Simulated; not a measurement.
# Sb2Na2Ti2O, a composed functional: a self-consistent calculation at fixed positions

Program: an electronic-structure code (development build), plane waves with its own PAW datasets. The cell matches entry 1521710 of the Crystallography Open Database, at 0.971 times its volume per atom.

## Input

Lengths are in Å, energies in eV and positions fractional. Keys for the starting density, mixing and convergence are left out.

```yaml
crystal:
  lattice:
    - [0.0, 4.112457, 0.0]
    - [4.112457, 0.0, 0.0]
    - [2.056229, 2.056229, -8.198931]
  atoms:
    - { symbol: Sb, position: [0.12149, 0.12149, 0.75702] }
    - { symbol: Sb, position: [0.87851, 0.87851, 0.24298] }
    - { symbol: Na, position: [0.3188, 0.3188, 0.3624] }
    - { symbol: Na, position: [0.6812, 0.6812, 0.6376] }
    - { symbol: Ti, position: [0.5, 0.0, 0.0] }
    - { symbol: Ti, position: [0.0, 0.5, 0.0] }
    - { symbol: O, position: [0.5, 0.5, 0.0] }
kpoints:
  mp_grid: { grid: [5, 5, 3], shift: [0.5, 0.5, 0.5] }
magnetization:
  spin_polarized: false
scf:
  occupations: { method: fermi_dirac }
  lower_state_search: "off"
hamiltonian:
  pseudopotentials: { kind: paw }
  xc:
    exchange: { pbe: { weight: 1.0, kappa: 0.571, mu: 0.2572 } }
    correlation: pbe
basis:
  ecutwfc: 420
```

## Result

- Free energy: -21579.1205 eV per cell, -3082.7315 eV per atom (its zero depends on the PAW datasets)
- Energy extrapolated to zero smearing: -21579.0660 eV per cell
- Valence electrons: 78
- k-points at the start of the run: 24
- Spin: not polarised

Electrons near each atom are the smooth valence density's integral over a sphere (radii in Å: Sb 1.40, Na 1.40, Ti 1.40, O 0.95). The spheres may overlap, only waves up to 11 Å⁻¹ are summed, and the values aren't ionic charges.

| Atom | Electrons |
|---|---|
| Sb 1 | 13.31 |
| Sb 2 | 13.31 |
| Na 3 | 8.33 |
| Na 4 | 8.33 |
| Ti 5 | 11.14 |
| Ti 6 | 11.14 |
| O 7 | 5.73 |

Long-wave Fourier components of the smooth valence density, as its integral over the cell times exp(-iG·r), in electrons:

| h k l | d, Å | Re | Im |
|---|---|---|---|
| 0 0 1 | 8.199 | 18.1 | 0.00 |
| 0 0 2 | 4.099 | -1.55 | 0.00 |
| 0 1 0 | 3.989 | 4.61 | 0.00 |
| 0 1 1 | 3.989 | 4.61 | 0.00 |
| 1 0 0 | 3.989 | 4.61 | 0.00 |
| 1 0 1 | 3.989 | 4.61 | 0.00 |
| 0 1 2 | 3.286 | -4.02 | 0.00 |
| 0 1 -1 | 3.286 | -4.01 | 0.00 |
| 1 0 2 | 3.286 | -4.02 | 0.00 |
| 1 0 -1 | 3.286 | -4.01 | 0.00 |
| 1 1 1 | 2.908 | 20.7 | 0.00 |
| 1 -1 0 | 2.908 | 20.7 | 0.00 |
| 1 -1 1 | 2.741 | -16.9 | 0.00 |
| 1 -1 -1 | 2.741 | -16.9 | 0.00 |

This state isn't known to be the ground state.
